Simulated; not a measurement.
# Cs2Sr6La2Zn2, r2SCAN: a self-consistent calculation at fixed positions

Program: an electronic-structure code (development build), plane waves with its own PAW datasets. The cell is a known structure type with other elements put in, at an estimated volume. It was generated, and needn't be a real material.

## Input

Lengths are in Å, energies in eV and positions fractional. Keys for the starting density, mixing and convergence are left out.

```yaml
crystal:
  lattice:
    - [4.361237, 0.0, 0.0]
    - [2.180618, -8.327994, 0.0]
    - [0.0, 0.0, -11.509899]
  atoms:
    - { symbol: Cs, position: [0.74095, 0.5181, 0.75] }
    - { symbol: Cs, position: [0.25905, 0.4819, 0.25] }
    - { symbol: Sr, position: [0.3813, 0.2374, 0.9422] }
    - { symbol: Sr, position: [0.6187, 0.7626, 0.4422] }
    - { symbol: Sr, position: [0.6187, 0.7626, 0.0578] }
    - { symbol: Sr, position: [0.3813, 0.2374, 0.5578] }
    - { symbol: La, position: [0.0, 0.0, 0.0] }
    - { symbol: La, position: [0.0, 0.0, 0.5] }
    - { symbol: Sr, position: [0.05435, 0.8913, 0.75] }
    - { symbol: Sr, position: [0.94565, 0.1087, 0.25] }
    - { symbol: Zn, position: [0.45945, 0.0811, 0.75] }
    - { symbol: Zn, position: [0.54055, 0.9189, 0.25] }
kpoints:
  mp_grid: { grid: [4, 2, 2], shift: [0.5, 0.5, 0.5] }
magnetization:
  spin_polarized: false
scf:
  occupations: { method: fermi_dirac, width: 0.0694 }
  lower_state_search: "off"
hamiltonian:
  pseudopotentials: { kind: paw }
  xc: r2scan
basis:
  ecutwfc: 500
```

## Result

- Free energy: -51873.1388 eV per cell, -4322.7616 eV per atom (its zero depends on the PAW datasets)
- Energy extrapolated to zero smearing: -51873.0380 eV per cell
- Valence electrons: 124
- k-points at the start of the run: 4
- Spin: not polarised

Electrons near each atom are the smooth valence density's integral over a sphere (radii in Å: Cs 1.40, Sr 1.40, La 1.40, Zn 1.40). The spheres may overlap, only waves up to 11 Å⁻¹ are summed, and the values aren't ionic charges.

| Atom | Electrons |
|---|---|
| Cs 1 | 6.70 |
| Cs 2 | 6.70 |
| Sr 3 | 8.23 |
| Sr 4 | 8.23 |
| Sr 5 | 8.23 |
| Sr 6 | 8.23 |
| La 7 | 8.56 |
| La 8 | 8.56 |
| Sr 9 | 8.28 |
| Sr 10 | 8.28 |
| Zn 11 | 11.50 |
| Zn 12 | 11.50 |

Long-wave Fourier components of the smooth valence density, as its integral over the cell times exp(-iG·r), in electrons:

| h k l | d, Å | Re | Im |
|---|---|---|---|
| 0 1 0 | 8.328 | 40.6 | 0.00 |
| 0 1 1 | 6.747 | 10.6 | 0.00 |
| 0 1 -1 | 6.747 | -10.6 | 0.00 |
| 0 0 2 | 5.755 | -10.3 | 0.00 |
| 0 1 2 | 4.734 | -2.41 | 0.00 |
| 0 1 -2 | 4.734 | -2.41 | 0.00 |
| 1 1 0 | 4.219 | -13.7 | 0.00 |
| 1 0 0 | 4.219 | -13.7 | 0.00 |
| 0 2 0 | 4.164 | 9.72 | 0.00 |
| 1 1 1 | 3.961 | -5.60 | 0.00 |
| 1 1 -1 | 3.961 | 5.60 | 0.00 |
| 1 0 1 | 3.961 | 5.59 | 0.00 |
| 1 0 -1 | 3.961 | -5.59 | 0.00 |
| 0 2 1 | 3.916 | 8.21 | 0.00 |

This state isn't known to be the ground state.
